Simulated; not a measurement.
# Au6Cd10, r2SCAN: a self-consistent calculation at fixed positions

Program: an electronic-structure code (development build), plane waves with its own PAW datasets. The cell is strained, with displaced atoms. It was generated, and needn't be a real material.

## Input

Lengths are in Å, energies in eV and positions fractional. Keys for the starting density, mixing and convergence are left out.

```yaml
crystal:
  lattice:
    - [0.031397, -0.018381, 5.352021]
    - [5.331129, -5.381911, 2.7259]
    - [5.237625, 5.319804, -2.662966]
  atoms:
    - { symbol: Au, position: [0.68068, 0.492557, 0.848508] }
    - { symbol: Au, position: [0.172063, 0.167506, 0.512103] }
    - { symbol: Au, position: [0.325857, 0.507604, 0.153067] }
    - { symbol: Au, position: [0.838497, 0.836802, 0.489461] }
    - { symbol: Au, position: [0.211638, 0.998812, 0.000603] }
    - { symbol: Au, position: [0.754358, 0.989142, 0.988117] }
    - { symbol: Cd, position: [0.237165, 0.861507, 0.310432] }
    - { symbol: Cd, position: [0.065903, 0.700645, 0.850296] }
    - { symbol: Cd, position: [0.787632, 0.152952, 0.703551] }
    - { symbol: Cd, position: [0.924449, 0.309348, 0.153876] }
    - { symbol: Cd, position: [0.264269, 0.309507, 0.847423] }
    - { symbol: Cd, position: [0.424241, 0.838801, 0.696885] }
    - { symbol: Cd, position: [0.71077, 0.711456, 0.145039] }
    - { symbol: Cd, position: [0.578586, 0.140697, 0.311527] }
    - { symbol: Cd, position: [0.756402, 0.497234, 0.480324] }
    - { symbol: Cd, position: [0.23693, 0.508762, 0.494015] }
kpoints:
  mp_grid: { grid: [4, 3, 3], shift: [0.0, 0.5, 0.0] }
magnetization:
  spin_polarized: false
scf:
  occupations: { method: fermi_dirac }
  lower_state_search: "off"
hamiltonian:
  pseudopotentials: { kind: paw }
  xc: r2scan
basis:
  ecutwfc: 500
```

## Result

- Free energy: -161665.1181 eV per cell, -10104.0699 eV per atom (its zero depends on the PAW datasets)
- Energy extrapolated to zero smearing: -161665.0608 eV per cell
- Valence electrons: 314
- k-points at the start of the run: 19
- Spin: not polarised

Electrons near each atom are the smooth valence density's integral over a sphere (radii in Å: Au 1.40, Cd 1.40). The spheres may overlap, only waves up to 11 Å⁻¹ are summed, and the values aren't ionic charges.

| Atom | Electrons |
|---|---|
| Au 1 | 17.93 |
| Au 2 | 17.94 |
| Au 3 | 17.92 |
| Au 4 | 17.97 |
| Au 5 | 18.11 |
| Au 6 | 18.09 |
| Cd 7 | 18.81 |
| Cd 8 | 18.84 |
| Cd 9 | 18.82 |
| Cd 10 | 18.79 |
| Cd 11 | 18.80 |
| Cd 12 | 18.77 |
| Cd 13 | 18.82 |
| Cd 14 | 18.76 |
| Cd 15 | 18.88 |
| Cd 16 | 18.88 |

Long-wave Fourier components of the smooth valence density, as its integral over the cell times exp(-iG·r), in electrons:

| h k l | d, Å | Re | Im |
|---|---|---|---|
| 0 1 0 | 7.557 | 1.16 | 3.29 |
| 0 0 1 | 7.470 | 1.42 | -0.55 |
| 0 1 -1 | 5.341 | 2.08 | 1.07 |
| 0 1 1 | 5.284 | 7.36 | 2.51 |
| 1 1 -1 | 4.798 | 6.28 | -2.47 |
| 1 1 0 | 4.797 | 0.32 | -3.40 |
| 1 0 0 | 4.772 | 8.28 | 0.58 |
| 1 0 -1 | 4.752 | 0.59 | -1.61 |
| 0 2 0 | 3.778 | 6.26 | 5.53 |
| 0 0 2 | 3.735 | 9.76 | 9.81 |
| 1 2 -1 | 3.589 | -0.57 | -4.33 |
| 1 2 0 | 3.580 | 1.14 | 0.12 |
| 1 1 -2 | 3.552 | 6.23 | 4.97 |
| 1 1 1 | 3.551 | 0.84 | 2.67 |

This state isn't known to be the ground state.
